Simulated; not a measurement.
# Sm2O2, r2SCAN: a self-consistent calculation at fixed positions

Program: an electronic-structure code (development build), plane waves with its own PAW datasets. The cell is a known structure type with other elements put in, at an estimated volume. It was generated, and needn't be a real material.

## Input

Lengths are in Å, energies in eV and positions fractional. Keys for the starting density, mixing and convergence are left out.

```yaml
crystal:
  lattice:
    - [5.05129338, 2.52564669, 2.52564669]
    - [2.52564669, 5.05129338, 2.52564669]
    - [2.52564669, 2.52564669, 5.05129338]
  atoms:
    - { symbol: Sm, position: [0.0, 0.0, 0.0], spin: 6.0 }
    - { symbol: Sm, position: [0.5, 0.5, 0.5], spin: 6.0 }
    - { symbol: O, position: [0.25, 0.25, 0.25] }
    - { symbol: O, position: [0.75, 0.75, 0.75] }
kpoints:
  mp_grid: { grid: [6, 6, 6], shift: [0.0, 0.0, 0.0] }
magnetization:
  spin_polarized: true
scf:
  occupations: { method: fermi_dirac, width: 0.0296 }
hamiltonian:
  pseudopotentials: { kind: paw }
  xc: r2scan
basis:
  ecutwfc: 500
```

## Result

- Free energy: -17660.6501 eV per cell, -4415.1625 eV per atom (its zero depends on the PAW datasets)
- Energy extrapolated to zero smearing: -17660.6431 eV per cell
- Valence electrons: 44
- k-points at the start of the run: 112 (the crystal's symmetry wasn't imposed)
- Spin: collinear
- Total spin moment of the cell: about 11.8 μB

Electrons near each atom are the smooth valence density's integral over a sphere (radii in Å: Sm 1.40, O 0.95). The spheres may overlap, only waves up to 11 Å⁻¹ are summed, and the values aren't ionic charges. The spin moments are the program's own, from other spheres that don't overlap.

| Atom | Electrons | Spin moment, μB |
|---|---|---|
| Sm 1 | 13.86 | 5.55 |
| Sm 2 | 13.86 | 5.55 |
| O 3 | 5.68 | -0.07 |
| O 4 | 5.68 | -0.07 |

Long-wave Fourier components of the smooth valence density, as its integral over the cell times exp(-iG·r), in electrons:

| h k l | d, Å | Re | Im |
|---|---|---|---|
| 0 1 1 | 2.916 | 8.18 | 0.00 |
| 1 0 1 | 2.916 | 8.18 | 0.00 |
| 1 1 0 | 2.916 | 8.18 | 0.00 |
| 2 2 2 | 2.916 | 8.18 | 0.00 |
| 1 1 2 | 2.526 | 22.7 | 0.00 |
| 1 2 1 | 2.526 | 22.7 | 0.00 |
| 2 1 1 | 2.526 | 22.7 | 0.00 |
| 0 1 -1 | 1.786 | 13.3 | 0.00 |
| 1 0 -1 | 1.786 | 13.3 | 0.00 |
| 1 -1 0 | 1.786 | 13.3 | 0.00 |
| 3 3 2 | 1.786 | 13.3 | 0.00 |
| 2 3 3 | 1.786 | 13.3 | 0.00 |
| 3 2 3 | 1.786 | 13.3 | 0.00 |
| 0 2 1 | 1.708 | -0.03 | 0.00 |

This state isn't known to be the ground state. An open f shell has many self-consistent states, and a run often ends in a higher one.
